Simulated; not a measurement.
# Ga4Li4S8, BLYP: a self-consistent calculation at fixed positions

Program: an electronic-structure code (development build), plane waves with its own PAW datasets. The cell matches entry 1531588 of the Crystallography Open Database, at 0.987 times its volume per atom.

## Input

Lengths are in Å, energies in eV and positions fractional. Keys for the starting density, mixing and convergence are left out.

```yaml
crystal:
  lattice:
    - [6.484065, 0.0, 0.0]
    - [0.0, 7.827607, 0.0]
    - [0.0, 0.0, 6.189593]
  atoms:
    - { symbol: Ga, position: [0.07347, 0.87402, 0.62281] }
    - { symbol: Ga, position: [0.92653, 0.12598, 0.12281] }
    - { symbol: Ga, position: [0.42653, 0.37402, 0.12281] }
    - { symbol: Ga, position: [0.57347, 0.62598, 0.62281] }
    - { symbol: Li, position: [0.417, 0.877, 0.116] }
    - { symbol: Li, position: [0.583, 0.123, 0.616] }
    - { symbol: Li, position: [0.083, 0.377, 0.616] }
    - { symbol: Li, position: [0.917, 0.623, 0.116] }
    - { symbol: S, position: [0.0662, 0.8836, 0.9894] }
    - { symbol: S, position: [0.9338, 0.1164, 0.4894] }
    - { symbol: S, position: [0.4338, 0.3836, 0.4894] }
    - { symbol: S, position: [0.5662, 0.6164, 0.9894] }
    - { symbol: S, position: [0.9056, 0.6367, 0.508] }
    - { symbol: S, position: [0.0944, 0.3633, 0.008] }
    - { symbol: S, position: [0.5944, 0.1367, 0.008] }
    - { symbol: S, position: [0.4056, 0.8633, 0.508] }
kpoints:
  mp_grid: { grid: [3, 3, 3], shift: [0.5, 0.0, 0.5] }
magnetization:
  spin_polarized: false
scf:
  occupations: { method: fermi_dirac, width: 0.0747 }
  lower_state_search: "off"
hamiltonian:
  pseudopotentials: { kind: paw }
  xc: blyp
basis:
  ecutwfc: 420
```

## Result

- Free energy: -23261.5251 eV per cell, -1453.8453 eV per atom (its zero depends on the PAW datasets)
- Energy extrapolated to zero smearing: -23261.5251 eV per cell
- Valence electrons: 112
- k-points at the start of the run: 8
- Spin: not polarised

Electrons near each atom are the smooth valence density's integral over a sphere (radii in Å: Ga 1.40, Li 1.40, S 1.32). The spheres may overlap, only waves up to 11 Å⁻¹ are summed, and the values aren't ionic charges.

| Atom | Electrons |
|---|---|
| Ga 1 | 12.42 |
| Ga 2 | 12.42 |
| Ga 3 | 12.42 |
| Ga 4 | 12.42 |
| Li 5 | 2.94 |
| Li 6 | 2.94 |
| Li 7 | 2.94 |
| Li 8 | 2.94 |
| S 9 | 5.47 |
| S 10 | 5.47 |
| S 11 | 5.47 |
| S 12 | 5.47 |
| S 13 | 5.46 |
| S 14 | 5.46 |
| S 15 | 5.46 |
| S 16 | 5.46 |

Long-wave Fourier components of the smooth valence density, as its integral over the cell times exp(-iG·r), in electrons:

| h k l | d, Å | Re | Im |
|---|---|---|---|
| 1 1 0 | 4.993 | 24.3 | 0.00 |
| 1 -1 0 | 4.993 | 24.3 | 0.00 |
| 0 1 1 | 4.855 | -18.8 | -19.0 |
| 0 1 -1 | 4.855 | 18.8 | -19.0 |
| 0 2 0 | 3.914 | -0.88 | 0.00 |
| 1 1 1 | 3.886 | 7.47 | 7.74 |
| 1 1 -1 | 3.886 | -7.47 | 7.74 |
| 1 -1 1 | 3.886 | 7.47 | 7.74 |
| 1 -1 -1 | 3.886 | -7.47 | 7.74 |
| 1 2 0 | 3.351 | 33.2 | 0.00 |
| 1 -2 0 | 3.351 | -33.2 | 0.00 |
| 2 0 0 | 3.242 | 39.3 | 0.00 |
| 0 0 2 | 3.095 | 24.5 | -43.9 |
| 2 1 0 | 2.995 | 13.4 | 0.00 |

This state isn't known to be the ground state.
